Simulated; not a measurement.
# Ti3PtSn2, a composed functional: a self-consistent calculation at fixed positions

Program: an electronic-structure code (development build), plane waves with its own PAW datasets. The cell is a crystal's, with a point defect. It was generated, and needn't be a real material.

## Input

Lengths are in Å, energies in eV and positions fractional. Keys for the starting density, mixing and convergence are left out.

```yaml
crystal:
  lattice:
    - [4.775573, 0.06604, -0.009432]
    - [-2.330594, 3.980303, 0.020206]
    - [-0.011555, 0.021911, 5.849179]
  atoms:
    - { symbol: Ti, position: [0.347858, 0.635291, 0.736416] }
    - { symbol: Pt, position: [0.697654, 0.347835, 0.24719] }
    - { symbol: Sn, position: [0.381189, 0.70264, 0.27722] }
    - { symbol: Sn, position: [0.628248, 0.291674, 0.705077] }
    - { symbol: Ti, position: [0.030654, 0.0319, 0.017756] }
    - { symbol: Ti, position: [0.018761, 0.979142, 0.542055] }
kpoints:
  mp_grid: { grid: [3, 3, 2], shift: [0, 0, 0] }
magnetization:
  spin_polarized: false
scf:
  occupations: { method: fermi_dirac, width: 0.0181 }
hamiltonian:
  pseudopotentials: { kind: paw }
  xc: { preset: r2scan0, exx: 0.304 }
basis:
  ecutwfc: 500
```

## Result

The hybrid ran on the mesh above. Its free energy and density were then corrected to a 4×5×3 mesh, by adding the change that an r2SCAN run showed between the two meshes.

- Free energy: -32118.3993 eV per cell, -5353.0665 eV per atom (its zero depends on the PAW datasets)
- Valence electrons: 82
- k-points at the start of the run: 10
- Spin: not polarised

Electrons near each atom are the smooth valence density's integral over a sphere (radii in Å: Ti 1.40, Pt 1.40, Sn 1.40). The spheres may overlap, only waves up to 11 Å⁻¹ are summed, and the values aren't ionic charges.

| Atom | Electrons |
|---|---|
| Ti 1 | 10.98 |
| Pt 2 | 17.11 |
| Sn 3 | 12.48 |
| Sn 4 | 12.57 |
| Ti 5 | 10.57 |
| Ti 6 | 10.83 |

Long-wave Fourier components of the smooth valence density, as its integral over the cell times exp(-iG·r), in electrons:

| h k l | d, Å | Re | Im |
|---|---|---|---|
| 0 0 1 | 5.849 | -5.70 | -4.05 |
| 1 0 0 | 4.154 | -6.60 | 3.35 |
| 1 -1 0 | 4.053 | -2.24 | -4.06 |
| 0 1 0 | 4.012 | -1.81 | -5.11 |
| 1 0 1 | 3.388 | 9.03 | 0.57 |
| 1 0 -1 | 3.386 | -2.44 | -1.66 |
| 1 -1 -1 | 3.343 | 3.88 | -3.99 |
| 0 1 1 | 3.320 | 2.05 | 1.04 |
| 1 -1 1 | 3.320 | 0.80 | 7.59 |
| 0 1 -1 | 3.297 | 0.93 | -5.61 |
| 0 0 2 | 2.925 | -19.2 | -8.41 |
| 1 0 2 | 2.392 | 27.7 | -7.34 |
| 1 0 -2 | 2.391 | 22.0 | -2.05 |
| 2 -1 0 | 2.387 | 37.0 | -8.75 |

This state isn't known to be the ground state.
